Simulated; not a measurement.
# CAgCr2Br6, PBE: a self-consistent calculation at fixed positions

Program: an electronic-structure code (development build), plane waves with its own PAW datasets. The cell is a known structure type with other elements put in, then strained and with its atoms displaced. It was generated, and needn't be a real material.

## Input

Lengths are in Å, energies in eV and positions fractional. Keys for the starting density, mixing and convergence are left out.

```yaml
crystal:
  lattice:
    - [0.006884, 4.951792, 4.989527]
    - [5.029914, 0.011449, 4.984961]
    - [4.99924, 4.916553, 0.042122]
  atoms:
    - { symbol: C, position: [0.009157, 0.986633, 0.000719] }
    - { symbol: Ag, position: [0.513941, 0.487828, 0.515389] }
    - { symbol: Cr, position: [0.234332, 0.269003, 0.27397] }
    - { symbol: Cr, position: [0.761028, 0.752327, 0.748343] }
    - { symbol: Br, position: [0.258798, 0.709557, 0.26435] }
    - { symbol: Br, position: [0.223937, 0.74656, 0.769848] }
    - { symbol: Br, position: [0.748802, 0.280447, 0.733583] }
    - { symbol: Br, position: [0.739912, 0.262118, 0.254607] }
    - { symbol: Br, position: [0.258245, 0.236493, 0.740462] }
    - { symbol: Br, position: [0.746073, 0.730624, 0.24871] }
kpoints:
  mp_grid: { grid: [3, 3, 3], shift: [0.0, 0.5, 0.0] }
magnetization:
  spin_polarized: false
scf:
  occupations: { method: fermi_dirac }
  lower_state_search: "off"
hamiltonian:
  pseudopotentials: { kind: paw }
  xc: pbe
basis:
  ecutwfc: 420
```

## Result

- Free energy: -31281.0118 eV per cell, -3128.1012 eV per atom (its zero depends on the PAW datasets)
- Energy extrapolated to zero smearing: -31280.4341 eV per cell
- Valence electrons: 93
- k-points at the start of the run: 14
- Spin: not polarised

Electrons near each atom are the smooth valence density's integral over a sphere (radii in Å: C 1.06, Ag 1.40, Cr 1.40, Br 1.40). The spheres may overlap, only waves up to 11 Å⁻¹ are summed, and the values aren't ionic charges.

| Atom | Electrons |
|---|---|
| C 1 | 3.06 |
| Ag 2 | 18.64 |
| Cr 3 | 12.47 |
| Cr 4 | 12.45 |
| Br 5 | 6.07 |
| Br 6 | 6.06 |
| Br 7 | 6.24 |
| Br 8 | 6.10 |
| Br 9 | 6.06 |
| Br 10 | 6.14 |

Long-wave Fourier components of the smooth valence density, as its integral over the cell times exp(-iG·r), in electrons:

| h k l | d, Å | Re | Im |
|---|---|---|---|
| 1 1 1 | 5.760 | -11.9 | 1.67 |
| 1 0 0 | 5.750 | -11.5 | 1.45 |
| 0 1 0 | 5.742 | -17.8 | -1.03 |
| 0 0 1 | 5.695 | -16.0 | 1.62 |
| 0 1 1 | 5.011 | 6.42 | 5.95 |
| 1 1 0 | 4.966 | 5.90 | 1.19 |
| 1 0 1 | 4.928 | 5.88 | -1.08 |
| 1 2 1 | 3.541 | 28.8 | -5.30 |
| 1 -1 0 | 3.522 | 29.1 | -2.43 |
| 2 1 1 | 3.515 | 28.9 | -4.86 |
| 1 0 -1 | 3.514 | 29.1 | 0.50 |
| 1 1 2 | 3.505 | 28.4 | -5.25 |
| 0 1 -1 | 3.482 | 29.4 | 2.36 |
| 0 2 1 | 3.022 | -8.76 | -1.29 |

This state isn't known to be the ground state.
